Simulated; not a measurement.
# Ni2Si2Yb, PBE: a self-consistent calculation at fixed positions

Program: an electronic-structure code (development build), plane waves with its own PAW datasets. The cell matches entry 1537821 of the Crystallography Open Database, at 0.998 times its volume per atom.

## Input

Lengths are in Å, energies in eV and positions fractional. Keys for the starting density, mixing and convergence are left out.

```yaml
crystal:
  lattice:
    - [0.0, 3.897799, 0.0]
    - [3.897799, 0.0, 0.0]
    - [1.948899, 1.948899, -4.753815]
  atoms:
    - { symbol: Ni, position: [0.75, 0.25, 0.5] }
    - { symbol: Ni, position: [0.25, 0.75, 0.5] }
    - { symbol: Si, position: [0.375, 0.375, 0.25] }
    - { symbol: Si, position: [0.625, 0.625, 0.75] }
    - { symbol: Yb, position: [0.0, 0.0, 0.0] }
kpoints:
  mp_grid: { grid: [5, 5, 4], shift: [0.0, 0.0, 0.0] }
magnetization:
  spin_polarized: false
scf:
  occupations: { method: tetrahedron }
  lower_state_search: "off"
hamiltonian:
  pseudopotentials: { kind: paw }
  xc: pbe
basis:
  ecutwfc: 420
```

## Result

- Free energy: -26749.7177 eV per cell, -5349.9435 eV per atom (its zero depends on the PAW datasets)
- Valence electrons: 68
- k-points at the start of the run: 33
- Spin: not polarised

Electrons near each atom are the smooth valence density's integral over a sphere (radii in Å: Ni 1.38, Si 1.40, Yb 1.40). The spheres may overlap, only waves up to 11 Å⁻¹ are summed, and the values aren't ionic charges.

| Atom | Electrons |
|---|---|
| Ni 1 | 18.10 |
| Ni 2 | 18.10 |
| Si 3 | 3.82 |
| Si 4 | 3.82 |
| Yb 5 | 22.13 |

Long-wave Fourier components of the smooth valence density, as its integral over the cell times exp(-iG·r), in electrons:

| h k l | d, Å | Re | Im |
|---|---|---|---|
| 0 0 1 | 4.754 | -11.7 | 0.00 |
| 0 1 0 | 3.607 | 15.7 | 0.00 |
| 0 1 1 | 3.607 | 15.7 | 0.00 |
| 1 0 0 | 3.607 | 15.7 | 0.00 |
| 1 0 1 | 3.607 | 15.7 | 0.00 |
| 1 1 1 | 2.756 | -8.92 | 0.00 |
| 1 -1 0 | 2.756 | -8.92 | 0.00 |
| 0 1 -1 | 2.459 | 15.0 | 0.00 |
| 1 0 2 | 2.459 | 15.0 | 0.00 |
| 1 0 -1 | 2.459 | 15.0 | 0.00 |
| 0 1 2 | 2.459 | 15.0 | 0.00 |
| 1 1 0 | 2.384 | 37.8 | 0.00 |
| 1 1 2 | 2.384 | 37.8 | 0.00 |
| 1 -1 1 | 2.384 | 37.8 | 0.00 |

This state isn't known to be the ground state.
